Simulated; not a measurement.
# CrTa7O24K8, r2SCAN +U: a self-consistent calculation at fixed positions

Program: an electronic-structure code (development build), plane waves with its own PAW datasets. The cell is a crystal's, with a point defect. It was generated, and needn't be a real material.

## Input

Lengths are in Å, energies in eV and positions fractional. Keys for the starting density, mixing and convergence are left out.

```yaml
crystal:
  lattice:
    - [8.06946597, 0.0, 0.0]
    - [0.0, 8.06946597, 0.0]
    - [0.0, 0.0, 8.06946597]
  atoms:
    - { symbol: Cr, position: [0.0, 0.0, 0.0], spin: 2.0 }
    - { symbol: Ta, position: [0.0, 0.0, 0.5] }
    - { symbol: Ta, position: [0.0, 0.5, 0.0] }
    - { symbol: Ta, position: [0.0, 0.5, 0.5] }
    - { symbol: Ta, position: [0.5, 0.0, 0.0] }
    - { symbol: Ta, position: [0.5, 0.0, 0.5] }
    - { symbol: Ta, position: [0.5, 0.5, 0.0] }
    - { symbol: Ta, position: [0.5, 0.5, 0.5] }
    - { symbol: O, position: [0.25, 0.0, 0.0] }
    - { symbol: O, position: [0.25, 0.0, 0.5] }
    - { symbol: O, position: [0.25, 0.5, 0.0] }
    - { symbol: O, position: [0.25, 0.5, 0.5] }
    - { symbol: O, position: [0.75, 0.0, 0.0] }
    - { symbol: O, position: [0.75, 0.0, 0.5] }
    - { symbol: O, position: [0.75, 0.5, 0.0] }
    - { symbol: O, position: [0.75, 0.5, 0.5] }
    - { symbol: O, position: [0.0, 0.25, 0.0] }
    - { symbol: O, position: [0.0, 0.25, 0.5] }
    - { symbol: O, position: [0.0, 0.75, 0.0] }
    - { symbol: O, position: [0.0, 0.75, 0.5] }
    - { symbol: O, position: [0.5, 0.25, 0.0] }
    - { symbol: O, position: [0.5, 0.25, 0.5] }
    - { symbol: O, position: [0.5, 0.75, 0.0] }
    - { symbol: O, position: [0.5, 0.75, 0.5] }
    - { symbol: O, position: [0.0, 0.0, 0.25] }
    - { symbol: O, position: [0.0, 0.0, 0.75] }
    - { symbol: O, position: [0.0, 0.5, 0.25] }
    - { symbol: O, position: [0.0, 0.5, 0.75] }
    - { symbol: O, position: [0.5, 0.0, 0.25] }
    - { symbol: O, position: [0.5, 0.0, 0.75] }
    - { symbol: O, position: [0.5, 0.5, 0.25] }
    - { symbol: O, position: [0.5, 0.5, 0.75] }
    - { symbol: K, position: [0.25, 0.25, 0.25] }
    - { symbol: K, position: [0.25, 0.25, 0.75] }
    - { symbol: K, position: [0.25, 0.75, 0.25] }
    - { symbol: K, position: [0.25, 0.75, 0.75] }
    - { symbol: K, position: [0.75, 0.25, 0.25] }
    - { symbol: K, position: [0.75, 0.25, 0.75] }
    - { symbol: K, position: [0.75, 0.75, 0.25] }
    - { symbol: K, position: [0.75, 0.75, 0.75] }
kpoints:
  mp_grid: { grid: [3, 3, 3], shift: [0.5, 0.5, 0.5] }
magnetization:
  spin_polarized: true
scf:
  occupations: { method: fermi_dirac, width: 0.0956 }
hamiltonian:
  pseudopotentials: { kind: paw }
  xc: r2scan
  hubbard:
    projectors: all-electron-ortho-atomic
    sites: [{ species: Cr, l: d, u_eff: 5.85 }]
basis:
  ecutwfc: 500
total_charge: -1
```

## Result

- Free energy: -99014.4885 eV per cell, -2475.3622 eV per atom (its zero depends on the PAW datasets)
- Energy extrapolated to zero smearing: -99014.3742 eV per cell
- Valence electrons: 322
- k-points at the start of the run: 4
- Spin: collinear

Electrons near each atom are the smooth valence density's integral over a sphere (radii in Å: Cr 1.40, Ta 1.40, O 0.95, K 1.40). The spheres may overlap, only waves up to 11 Å⁻¹ are summed, and the values aren't ionic charges. The spin moments are the program's own, from other spheres that don't overlap.

| Atom | Electrons | Spin moment, μB |
|---|---|---|
| Cr 1 | 13.62 | 2.52 |
| Ta 2 | 11.62 | 0.01 |
| Ta 3 | 11.62 | 0.01 |
| Ta 4 | 11.60 | 0.00 |
| Ta 5 | 11.62 | 0.01 |
| Ta 6 | 11.60 | 0.00 |
| Ta 7 | 11.60 | 0.00 |
| Ta 8 | 11.60 | 0.00 |
| O 9 | 5.71 | -0.08 |
| O 10 | 5.79 | -0.01 |
| O 11 | 5.79 | -0.01 |
| O 12 | 5.79 | 0.00 |
| O 13 | 5.71 | -0.08 |
| O 14 | 5.79 | -0.01 |
| O 15 | 5.79 | -0.01 |
| O 16 | 5.79 | 0.00 |
| O 17 | 5.71 | -0.08 |
| O 18 | 5.79 | -0.01 |
| O 19 | 5.71 | -0.08 |
| O 20 | 5.79 | -0.01 |
| O 21 | 5.79 | -0.01 |
| O 22 | 5.79 | 0.00 |
| O 23 | 5.79 | -0.01 |
| O 24 | 5.79 | 0.00 |
| O 25 | 5.71 | -0.08 |
| O 26 | 5.71 | -0.08 |
| O 27 | 5.79 | -0.01 |
| O 28 | 5.79 | -0.01 |
| O 29 | 5.79 | -0.01 |
| O 30 | 5.79 | -0.01 |
| O 31 | 5.79 | 0.00 |
| O 32 | 5.79 | 0.00 |
| K 33 | 7.92 | 0.00 |
| K 34 | 7.92 | 0.00 |
| K 35 | 7.92 | 0.00 |
| K 36 | 7.92 | 0.00 |
| K 37 | 7.92 | 0.00 |
| K 38 | 7.92 | 0.00 |
| K 39 | 7.92 | 0.00 |
| K 40 | 7.92 | 0.00 |

Eigenvalues of the Hubbard occupation matrices (spin up; spin down):

- Cr 1 3d: 0.28 0.28 0.98 0.98 0.98; 0.06 0.06 0.06 0.20 0.20

Long-wave Fourier components of the smooth valence density, as its integral over the cell times exp(-iG·r), in electrons:

| h k l | d, Å | Re | Im |
|---|---|---|---|
| 0 0 1 | 8.069 | 1.66 | 0.00 |
| 0 1 0 | 8.069 | 1.66 | 0.00 |
| 1 0 0 | 8.069 | 1.66 | 0.00 |
| 0 1 1 | 5.706 | 1.91 | 0.00 |
| 0 1 -1 | 5.706 | 1.91 | 0.00 |
| 1 0 1 | 5.706 | 1.91 | 0.00 |
| 1 0 -1 | 5.706 | 1.91 | 0.00 |
| 1 1 0 | 5.706 | 1.91 | 0.00 |
| 1 -1 0 | 5.706 | 1.91 | 0.00 |
| 1 1 1 | 4.659 | 2.10 | 0.00 |
| 1 1 -1 | 4.659 | 2.10 | 0.00 |
| 1 -1 1 | 4.659 | 2.10 | 0.00 |
| 1 -1 -1 | 4.659 | 2.10 | 0.00 |
| 0 0 2 | 4.035 | 60.3 | 0.00 |

This state isn't known to be the ground state.
